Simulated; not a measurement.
# Ga2I6, r2SCAN: a self-consistent calculation at fixed positions

Program: an electronic-structure code (development build), plane waves with its own PAW datasets. The cell is a known structure type with other elements put in, then strained and with its atoms displaced. It was generated, and needn't be a real material.

## Input

Lengths are in Å, energies in eV and positions fractional. Keys for the starting density, mixing and convergence are left out.

```yaml
crystal:
  lattice:
    - [3.71131, 6.097381, 0.010834]
    - [-3.586963, 6.02559, -0.140273]
    - [0.099288, -4.110594, 6.862837]
  atoms:
    - { symbol: Ga, position: [0.194833, 0.146151, 0.515399] }
    - { symbol: Ga, position: [0.815181, 0.810495, 0.452497] }
    - { symbol: I, position: [0.409804, 0.047817, 0.233268] }
    - { symbol: I, position: [0.726299, 0.413521, 0.238433] }
    - { symbol: I, position: [0.061595, 0.745267, 0.252859] }
    - { symbol: I, position: [0.583413, 0.920964, 0.757217] }
    - { symbol: I, position: [0.272281, 0.542721, 0.765952] }
    - { symbol: I, position: [0.915891, 0.260848, 0.744326] }
kpoints:
  mp_grid: { grid: [3, 3, 3], shift: [0.0, 0.5, 0.0] }
magnetization:
  spin_polarized: false
scf:
  occupations: { method: gaussian, width: 0.149 }
  lower_state_search: "off"
hamiltonian:
  pseudopotentials: { kind: paw }
  xc: r2scan
basis:
  ecutwfc: 500
```

## Result

- Free energy: -52751.4329 eV per cell, -6593.9291 eV per atom (its zero depends on the PAW datasets)
- Energy extrapolated to zero smearing: -52751.4329 eV per cell
- Valence electrons: 128
- k-points at the start of the run: 14
- Spin: not polarised

Electrons near each atom are the smooth valence density's integral over a sphere (radii in Å: Ga 1.40, I 1.40). The spheres may overlap, only waves up to 11 Å⁻¹ are summed, and the values aren't ionic charges.

| Atom | Electrons |
|---|---|
| Ga 1 | 11.63 |
| Ga 2 | 11.65 |
| I 3 | 15.03 |
| I 4 | 15.05 |
| I 5 | 15.06 |
| I 6 | 15.03 |
| I 7 | 15.04 |
| I 8 | 15.03 |

Long-wave Fourier components of the smooth valence density, as its integral over the cell times exp(-iG·r), in electrons:

| h k l | d, Å | Re | Im |
|---|---|---|---|
| 0 0 1 | 6.814 | -18.9 | -2.17 |
| 1 0 0 | 6.069 | 5.35 | 1.07 |
| 0 1 0 | 5.851 | 9.83 | 0.45 |
| 1 1 -1 | 5.844 | 11.3 | 3.10 |
| 0 1 -1 | 5.408 | -21.1 | 2.46 |
| 1 0 -1 | 5.309 | -15.6 | 1.68 |
| 1 1 0 | 5.164 | -15.6 | -2.15 |
| 1 0 1 | 4.020 | -5.26 | -2.13 |
| 1 1 -2 | 3.949 | 1.64 | 0.20 |
| 0 1 1 | 3.855 | -0.83 | -4.11 |
| 1 -1 0 | 3.646 | -11.7 | -2.37 |
| 2 1 -1 | 3.565 | -22.2 | -5.84 |
| 1 2 -1 | 3.503 | -9.61 | -3.09 |
| 0 1 -2 | 3.487 | 19.9 | 1.74 |

This state isn't known to be the ground state.
